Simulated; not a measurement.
# Cr2Au4Lu4, LDA: a self-consistent calculation at fixed positions

Program: an electronic-structure code (development build), plane waves with its own PAW datasets. The cell is a stack of two films. It was generated, and needn't be a real material.

## Input

Lengths are in Å, energies in eV and positions fractional. Keys for the starting density, mixing and convergence are left out.

```yaml
crystal:
  lattice:
    - [3.025333, 0.004912, 0.018015]
    - [-0.425053, -2.925312, -0.024638]
    - [0.136523, 0.171851, 22.926576]
  atoms:
    - { symbol: Cr, position: [0.598684, 0.42249, 0.040147] }
    - { symbol: Cr, position: [0.121446, 0.899588, 0.09137] }
    - { symbol: Au, position: [0.844752, 0.630886, 0.184018] }
    - { symbol: Au, position: [0.869879, 0.76539, 0.403077] }
    - { symbol: Au, position: [0.851113, 0.674093, 0.608036] }
    - { symbol: Au, position: [0.77464, 0.796574, 0.839196] }
    - { symbol: Lu, position: [0.249329, 0.24544, 0.300638] }
    - { symbol: Lu, position: [0.302843, 0.190457, 0.503726] }
    - { symbol: Lu, position: [0.323264, 0.331027, 0.736581] }
    - { symbol: Lu, position: [0.279535, 0.215793, 0.934766] }
kpoints:
  mp_grid: { grid: [6, 6, 1], shift: [0.0, 0.5, 0.0] }
magnetization:
  spin_polarized: false
scf:
  occupations: { method: fermi_dirac, width: 0.0243 }
  lower_state_search: "off"
hamiltonian:
  pseudopotentials: { kind: paw }
  xc: lda
basis:
  ecutwfc: 420
```

## Result

- Free energy: -116077.3868 eV per cell, -11607.7387 eV per atom (its zero depends on the PAW datasets)
- Energy extrapolated to zero smearing: -116077.3764 eV per cell
- Valence electrons: 204
- k-points at the start of the run: 18
- Spin: not polarised

Electrons near each atom are the smooth valence density's integral over a sphere (radii in Å: Cr 1.40, Au 1.40, Lu 1.40). The spheres may overlap, only waves up to 11 Å⁻¹ are summed, and the values aren't ionic charges.

| Atom | Electrons |
|---|---|
| Cr 1 | 13.68 |
| Cr 2 | 13.73 |
| Au 3 | 17.84 |
| Au 4 | 17.89 |
| Au 5 | 17.75 |
| Au 6 | 17.92 |
| Lu 7 | 23.00 |
| Lu 8 | 23.03 |
| Lu 9 | 22.98 |
| Lu 10 | 23.13 |

Long-wave Fourier components of the smooth valence density, as its integral over the cell times exp(-iG·r), in electrons:

| h k l | d, Å | Re | Im |
|---|---|---|---|
| 0 0 1 | 22.923 | 0.72 | 0.37 |
| 0 0 2 | 11.462 | 4.69 | 10.2 |
| 0 0 3 | 7.641 | -4.79 | -1.09 |
| 0 0 4 | 5.731 | 6.91 | -6.22 |
| 0 0 5 | 4.585 | -18.5 | 13.7 |
| 0 0 6 | 3.821 | -11.9 | 3.65 |
| 0 0 7 | 3.275 | -8.41 | -25.1 |
| 1 0 0 | 2.993 | 6.20 | -27.3 |
| 1 0 1 | 2.972 | -4.80 | -12.5 |
| 1 0 -1 | 2.964 | -8.74 | 18.3 |
| 0 1 0 | 2.924 | -7.30 | -21.6 |
| 0 1 -1 | 2.906 | -8.15 | 2.45 |
| 1 0 2 | 2.903 | 8.54 | -8.73 |
| 0 1 1 | 2.895 | 3.78 | -3.64 |

This state isn't known to be the ground state.
